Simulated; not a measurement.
# B8Y4Co12, a composed functional: a self-consistent calculation at fixed positions

Program: an electronic-structure code (development build), plane waves with its own PAW datasets. The cell is strained, with displaced atoms. It was generated, and needn't be a real material.

## Input

Lengths are in Å, energies in eV and positions fractional. Keys for the starting density, mixing and convergence are left out.

```yaml
crystal:
  lattice:
    - [2.431881, 4.188586, -2.975402]
    - [-2.454838, 4.260386, 3.059399]
    - [5.059821, 0.045291, 6.178189]
  atoms:
    - { symbol: B, position: [0.091036, 0.58948, 0.249545] }
    - { symbol: B, position: [0.575346, 0.079996, 0.745717] }
    - { symbol: B, position: [0.343409, 0.342821, 0.00759] }
    - { symbol: B, position: [0.835717, 0.834411, 0.503508] }
    - { symbol: B, position: [0.180323, 0.16247, 0.497535] }
    - { symbol: B, position: [0.648331, 0.670634, 0.000235] }
    - { symbol: B, position: [0.405121, 0.930379, 0.240247] }
    - { symbol: B, position: [0.914823, 0.422562, 0.750871] }
    - { symbol: "Y", position: [0.000313, 0.013393, 0.996301] }
    - { symbol: "Y", position: [0.52175, 0.519533, 0.499069] }
    - { symbol: "Y", position: [0.234181, 0.750832, 0.756041] }
    - { symbol: "Y", position: [0.730991, 0.250152, 0.250053] }
    - { symbol: Co, position: [0.133606, 0.874333, 0.369127], spin: 3.0 }
    - { symbol: Co, position: [0.636905, 0.361414, 0.881618], spin: 3.0 }
    - { symbol: Co, position: [0.375065, 0.627695, 0.128356], spin: 3.0 }
    - { symbol: Co, position: [0.877221, 0.118248, 0.628883], spin: 3.0 }
    - { symbol: Co, position: [0.256251, 0.237658, 0.256508], spin: 3.0 }
    - { symbol: Co, position: [0.989347, 0.49057, 0.505765], spin: 3.0 }
    - { symbol: Co, position: [0.753374, 0.752642, 0.763154], spin: 3.0 }
    - { symbol: Co, position: [0.500606, 0.003218, 0.009638], spin: 3.0 }
    - { symbol: Co, position: [0.99309, 0.512637, 0.999347], spin: 3.0 }
    - { symbol: Co, position: [0.52226, 0.004739, 0.517949], spin: 3.0 }
    - { symbol: Co, position: [0.238717, 0.241796, 0.745749], spin: 3.0 }
    - { symbol: Co, position: [0.74598, 0.751944, 0.255739], spin: 3.0 }
kpoints:
  mp_grid: { grid: [3, 3, 3], shift: [0.0, 0.0, 0.0] }
magnetization:
  spin_polarized: true
scf:
  occupations: { method: fermi_dirac }
hamiltonian:
  pseudopotentials: { kind: paw }
  xc: { exchange: { rpw86: 0.35, b88: 0.65 }, correlation: pbesol }
basis:
  ecutwfc: 420
```

## Result

- Free energy: -78527.4704 eV per cell, -3271.9779 eV per atom (its zero depends on the PAW datasets)
- Energy extrapolated to zero smearing: -78527.2195 eV per cell
- Valence electrons: 272
- k-points at the start of the run: 14
- Spin: collinear, with every site's spin moment under 0.01 μB

Electrons near each atom are the smooth valence density's integral over a sphere (radii in Å: B 1.15, Y 1.40, Co 1.39). The spheres may overlap, only waves up to 11 Å⁻¹ are summed, and the values aren't ionic charges.

| Atom | Electrons |
|---|---|
| B 1 | 3.02 |
| B 2 | 3.17 |
| B 3 | 3.03 |
| B 4 | 3.10 |
| B 5 | 3.04 |
| B 6 | 3.09 |
| B 7 | 3.25 |
| B 8 | 3.14 |
| Y 9 | 9.11 |
| Y 10 | 9.14 |
| Y 11 | 9.10 |
| Y 12 | 9.11 |
| Co 13 | 17.48 |
| Co 14 | 17.48 |
| Co 15 | 17.64 |
| Co 16 | 17.56 |
| Co 17 | 17.54 |
| Co 18 | 17.39 |
| Co 19 | 17.52 |
| Co 20 | 17.53 |
| Co 21 | 17.40 |
| Co 22 | 17.59 |
| Co 23 | 17.40 |
| Co 24 | 17.40 |

Long-wave Fourier components of the smooth valence density, as its integral over the cell times exp(-iG·r), in electrons:

| h k l | d, Å | Re | Im |
|---|---|---|---|
| 0 0 1 | 7.820 | 1.15 | 0.65 |
| 0 1 0 | 5.699 | 4.31 | -0.10 |
| 1 0 0 | 5.605 | 0.27 | 4.68 |
| 0 1 1 | 4.994 | 1.24 | 2.82 |
| 1 0 -1 | 4.902 | 2.58 | -6.43 |
| 0 1 -1 | 4.296 | -36.7 | 0.28 |
| 1 0 1 | 4.274 | -37.8 | 4.75 |
| 1 1 0 | 4.224 | -36.5 | -1.69 |
| 0 0 2 | 3.910 | -1.35 | -1.72 |
| 1 -1 0 | 3.802 | -2.37 | -2.72 |
| 1 1 1 | 3.729 | 1.12 | -0.53 |
| 1 -1 -1 | 3.729 | 0.14 | -1.46 |
| 1 1 -1 | 3.704 | 2.06 | 3.46 |
| 0 1 2 | 3.490 | -6.25 | -4.92 |

This state isn't known to be the ground state.
